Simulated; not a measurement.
# PbF3Cs, a composed functional: a self-consistent calculation at fixed positions

Program: an electronic-structure code (development build), plane waves with its own PAW datasets. The cell is strained, with displaced atoms. It was generated, and needn't be a real material.

## Input

Lengths are in Å, energies in eV and positions fractional. Keys for the starting density, mixing and convergence are left out.

```yaml
crystal:
  lattice:
    - [4.895072, 0.030995, -0.08455]
    - [0.030995, 4.919055, -0.009989]
    - [-0.08455, -0.009989, 4.841633]
  atoms:
    - { symbol: Pb, position: [0.011431, 0.98162, 0.995151] }
    - { symbol: F, position: [0.488952, 0.00538, 0.978843] }
    - { symbol: F, position: [0.993734, 0.490366, 0.994887] }
    - { symbol: F, position: [0.03564, 0.997645, 0.487796] }
    - { symbol: Cs, position: [0.525588, 0.486343, 0.494818] }
kpoints:
  mp_grid: { grid: [2, 2, 2], shift: [0, 0, 0] }
magnetization:
  spin_polarized: false
scf:
  occupations: { method: fermi_dirac, width: 0.0155 }
hamiltonian:
  pseudopotentials: { kind: paw }
  xc:
    exchange: pbe
    correlation: pbe
    exx: { coeff: 0.409, omega: 0.284 }
basis:
  ecutwfc: 420
```

## Result

The hybrid ran on the mesh above. Its free energy and density were then corrected to a 4×4×4 mesh, by adding the change that a PBE run showed between the two meshes.

- Free energy: -20019.1432 eV per cell, -4003.8286 eV per atom (its zero depends on the PAW datasets)
- Valence electrons: 44
- k-points at the start of the run: 8
- Spin: not polarised

Electrons near each atom are the smooth valence density's integral over a sphere (radii in Å: Pb 1.40, F 0.96, Cs 1.40). The spheres may overlap, only waves up to 11 Å⁻¹ are summed, and the values aren't ionic charges.

| Atom | Electrons |
|---|---|
| Pb 1 | 11.77 |
| F 2 | 6.73 |
| F 3 | 6.73 |
| F 4 | 6.74 |
| Cs 5 | 6.68 |

Long-wave Fourier components of the smooth valence density, as the integral over the cell of the density times exp(-iG·r), in electrons:

| h k l | d, Å | Re | Im |
|---|---|---|---|
| 0 1 0 | 4.919 | 11.4 | 0.19 |
| 1 0 0 | 4.893 | 11.3 | -1.48 |
| 0 0 1 | 4.839 | 11.4 | 0.73 |
| 1 0 -1 | 3.502 | 6.62 | 0.61 |
| 1 1 0 | 3.491 | 6.30 | -1.96 |
| 0 1 -1 | 3.456 | 6.23 | 0.12 |
| 1 -1 0 | 3.447 | 5.91 | -4.39 |
| 0 1 1 | 3.443 | 6.19 | 1.18 |
| 1 0 1 | 3.382 | 6.26 | -0.68 |
| 1 1 -1 | 2.869 | -11.6 | 2.11 |
| 1 -1 -1 | 2.837 | -11.6 | 1.35 |
| 1 1 1 | 2.795 | -11.5 | -0.24 |
| 1 -1 1 | 2.779 | -11.4 | -0.97 |
| 0 2 0 | 2.459 | 22.3 | 2.09 |

This state isn't known to be the ground state.
